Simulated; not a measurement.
# KAg2Se2, PBE: a self-consistent calculation at fixed positions

Program: an electronic-structure code (development build), plane waves with its own PAW datasets. The cell is a known structure type with other elements put in, then strained and with its atoms displaced. It was generated, and needn't be a real material.

## Input

Lengths are in Å, energies in eV and positions fractional. Keys for the starting density, mixing and convergence are left out.

```yaml
crystal:
  lattice:
    - [4.491371, -0.028657, 0.005013]
    - [-2.270504, 3.937124, 0.025482]
    - [0.008223, 0.053009, 7.438164]
  atoms:
    - { symbol: K, position: [0.024281, 0.988573, 0.000379] }
    - { symbol: Ag, position: [0.324193, 0.704697, 0.614115] }
    - { symbol: Ag, position: [0.631329, 0.290049, 0.378472] }
    - { symbol: Se, position: [0.280632, 0.633754, 0.259755] }
    - { symbol: Se, position: [0.620432, 0.345155, 0.761883] }
kpoints:
  mp_grid: { grid: [5, 5, 3], shift: [0.5, 0.5, 0.0] }
magnetization:
  spin_polarized: false
scf:
  occupations: { method: fermi_dirac, width: 0.0832 }
  lower_state_search: "off"
hamiltonian:
  pseudopotentials: { kind: paw }
  xc: pbe
basis:
  ecutwfc: 420
```

## Result

- Free energy: -27658.7949 eV per cell, -5531.7590 eV per atom (its zero depends on the PAW datasets)
- Energy extrapolated to zero smearing: -27658.7408 eV per cell
- Valence electrons: 79
- k-points at the start of the run: 38
- Spin: not polarised

Electrons near each atom are the smooth valence density's integral over a sphere (radii in Å: K 1.40, Ag 1.40, Se 1.40). The spheres may overlap, only waves up to 11 Å⁻¹ are summed, and the values aren't ionic charges.

| Atom | Electrons |
|---|---|
| K 1 | 7.89 |
| Ag 2 | 17.94 |
| Ag 3 | 17.94 |
| Se 4 | 14.95 |
| Se 5 | 14.90 |

Long-wave Fourier components of the smooth valence density, as its integral over the cell times exp(-iG·r), in electrons:

| h k l | d, Å | Re | Im |
|---|---|---|---|
| 0 0 1 | 7.438 | -17.9 | -0.62 |
| 0 1 0 | 3.922 | -17.1 | -0.73 |
| 1 -1 0 | 3.919 | -22.4 | -6.11 |
| 1 0 0 | 3.876 | -22.0 | -6.95 |
| 0 0 2 | 3.719 | -15.8 | 3.42 |
| 0 1 1 | 3.490 | 11.7 | -0.15 |
| 1 -1 -1 | 3.474 | 12.0 | -5.26 |
| 1 -1 1 | 3.460 | 25.7 | 2.35 |
| 1 0 1 | 3.450 | 12.0 | -1.51 |
| 0 1 -1 | 3.449 | 10.4 | -2.25 |
| 1 0 -1 | 3.425 | 21.0 | 6.32 |
| 0 1 2 | 2.718 | 39.1 | 0.81 |
| 1 -1 -2 | 2.704 | -7.51 | 0.41 |
| 1 0 2 | 2.696 | -6.05 | -2.81 |

This state isn't known to be the ground state.
